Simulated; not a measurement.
# Pd2SmB2, r2SCAN +U with spin-orbit coupling: a self-consistent calculation at fixed positions

Program: an electronic-structure code (development build), plane waves with its own PAW datasets. The cell is a known structure type with other elements put in, then strained and with its atoms displaced. It was generated, and needn't be a real material.

## Input

Lengths are in Å, energies in eV and positions fractional. Keys for the starting density, mixing and convergence are left out.

```yaml
crystal:
  lattice:
    - [-0.035825, 3.941433, 0.009745]
    - [3.940917, -0.035825, 0.008769]
    - [1.942163, 1.941264, -4.642226]
  atoms:
    - { symbol: Pd, position: [0.729106, 0.187377, 0.530989] }
    - { symbol: Pd, position: [0.307501, 0.738772, 0.478138] }
    - { symbol: Sm, position: [0.962788, 0.995071, 0.988711] }
    - { symbol: B, position: [0.401706, 0.400104, 0.256045] }
    - { symbol: B, position: [0.608629, 0.658147, 0.760704] }
kpoints:
  mp_grid: { grid: [5, 5, 4], shift: [0.5, 0.5, 0.0] }
magnetization:
  noncollinear: true
  spin_orbit: true
scf:
  occupations: { method: cold, width: 0.0172 }
hamiltonian:
  pseudopotentials: { kind: paw_fr }
  xc: r2scan
  hubbard:
    projectors: all-electron-ortho-atomic
    sites: [{ species: Sm, l: f, u_eff: 1.92 }]
basis:
  ecutwfc: 500
```

## Result

- Free energy: -22505.9470 eV per cell, -4501.1894 eV per atom (its zero depends on the PAW datasets)
- Energy extrapolated to zero smearing: -22505.9470 eV per cell
- Valence electrons: 58
- k-points at the start of the run: 51
- Spin: spinor wavefunctions, with every site's spin moment under 0.01 μB

Electrons near each atom are the smooth valence density's integral over a sphere (radii in Å: Pd 1.40, Sm 1.40, B 1.15). The spheres may overlap, only waves up to 11 Å⁻¹ are summed, and the values aren't ionic charges.

| Atom | Electrons |
|---|---|
| Pd 1 | 17.74 |
| Pd 2 | 17.70 |
| Sm 3 | 13.81 |
| B 4 | 2.70 |
| B 5 | 2.80 |

Eigenvalues of the Hubbard occupation matrices (spin and orbital together):

- Sm 3 4f: 0.01 0.01 0.01 0.01 0.01 0.01 0.01 0.01 0.88 0.88 0.92 0.92 0.94 0.94

Long-wave Fourier components of the smooth valence density, as its integral over the cell times exp(-iG·r), in electrons:

| h k l | d, Å | Re | Im |
|---|---|---|---|
| 0 0 1 | 4.651 | -17.2 | 1.68 |
| 1 0 0 | 3.635 | 0.71 | 3.25 |
| 0 1 0 | 3.634 | 12.1 | 1.77 |
| 0 1 1 | 3.623 | 7.83 | 1.68 |
| 1 0 1 | 3.622 | 9.69 | 2.98 |
| 1 -1 0 | 2.812 | -10.3 | 9.54 |
| 1 1 1 | 2.761 | -11.2 | 0.09 |
| 1 0 -1 | 2.443 | 15.5 | 0.48 |
| 0 1 -1 | 2.442 | 2.14 | -2.07 |
| 0 1 2 | 2.432 | 4.62 | 0.30 |
| 1 0 2 | 2.431 | 9.34 | 2.05 |
| 1 -1 -1 | 2.407 | 24.3 | -4.81 |
| 1 -1 1 | 2.406 | 23.7 | -5.13 |
| 1 1 0 | 2.381 | 23.6 | 3.74 |

A later search on this cell and these settings reached a lower state, so the state above isn't the ground state. An open f shell has many self-consistent states, and a run often ends in a higher one.
